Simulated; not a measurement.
# F4Cs2Ag, ωPBEh: a self-consistent calculation at fixed positions

Program: an electronic-structure code (development build), plane waves with its own PAW datasets. The cell is strained, with displaced atoms. It was generated, and needn't be a real material.

## Input

Lengths are in Å, energies in eV and positions fractional. Keys for the starting density, mixing and convergence are left out.

```yaml
crystal:
  lattice:
    - [-0.012129, 4.635078, -0.006429]
    - [4.470832, -0.012129, 0.007958]
    - [2.217025, 2.321433, -7.037501]
  atoms:
    - { symbol: F, position: [0.160978, 0.139976, 0.684305] }
    - { symbol: F, position: [0.82102, 0.856617, 0.291455] }
    - { symbol: Cs, position: [0.369581, 0.355721, 0.291784] }
    - { symbol: Cs, position: [0.60872, 0.644343, 0.733631] }
    - { symbol: F, position: [0.492638, 0.032936, 0.006149] }
    - { symbol: F, position: [0.013763, 0.480439, 0.992621] }
    - { symbol: Ag, position: [0.982813, 0.9417, 0.00674] }
kpoints:
  mp_grid: { grid: [3, 3, 2], shift: [0, 0, 0] }
magnetization:
  spin_polarized: false
scf:
  occupations: { method: fermi_dirac }
hamiltonian:
  pseudopotentials: { kind: paw }
  xc: wpbeh
basis:
  ecutwfc: 420
```

## Result

The hybrid ran on the mesh above. Its free energy and density were then corrected to a 4×4×3 mesh, by adding the change that a PBE run showed between the two meshes.

- Free energy: -22171.0594 eV per cell, -3167.2942 eV per atom (its zero depends on the PAW datasets)
- Valence electrons: 65
- k-points at the start of the run: 10
- Spin: not polarised

Electrons near each atom are the smooth valence density's integral over a sphere (radii in Å: F 0.96, Cs 1.40, Ag 1.40). The spheres may overlap, only waves up to 11 Å⁻¹ are summed, and the values aren't ionic charges.

| Atom | Electrons |
|---|---|
| F 1 | 6.67 |
| F 2 | 6.70 |
| Cs 3 | 6.70 |
| Cs 4 | 6.70 |
| F 5 | 6.71 |
| F 6 | 6.70 |
| Ag 7 | 17.94 |

Long-wave Fourier components of the smooth valence density, as its integral over the cell times exp(-iG·r), in electrons:

| h k l | d, Å | Re | Im |
|---|---|---|---|
| 0 0 1 | 7.038 | 23.9 | -0.79 |
| 1 0 1 | 4.406 | 18.1 | 1.92 |
| 1 0 0 | 4.399 | 13.7 | 0.60 |
| 0 1 0 | 4.265 | 15.9 | 3.40 |
| 0 1 1 | 4.257 | 14.3 | 3.32 |
| 0 0 2 | 3.519 | 9.09 | -1.37 |
| 1 0 2 | 3.302 | 9.37 | -2.30 |
| 1 0 -1 | 3.293 | 7.31 | 1.79 |
| 0 1 -1 | 3.242 | 7.40 | 5.02 |
| 0 1 2 | 3.231 | 7.37 | -1.94 |
| 1 -1 0 | 3.226 | 19.6 | -2.64 |
| 1 1 1 | 3.209 | 18.7 | 7.70 |
| 1 -1 1 | 2.938 | -2.64 | -4.14 |
| 1 -1 -1 | 2.928 | -4.10 | -2.73 |

This state isn't known to be the ground state.
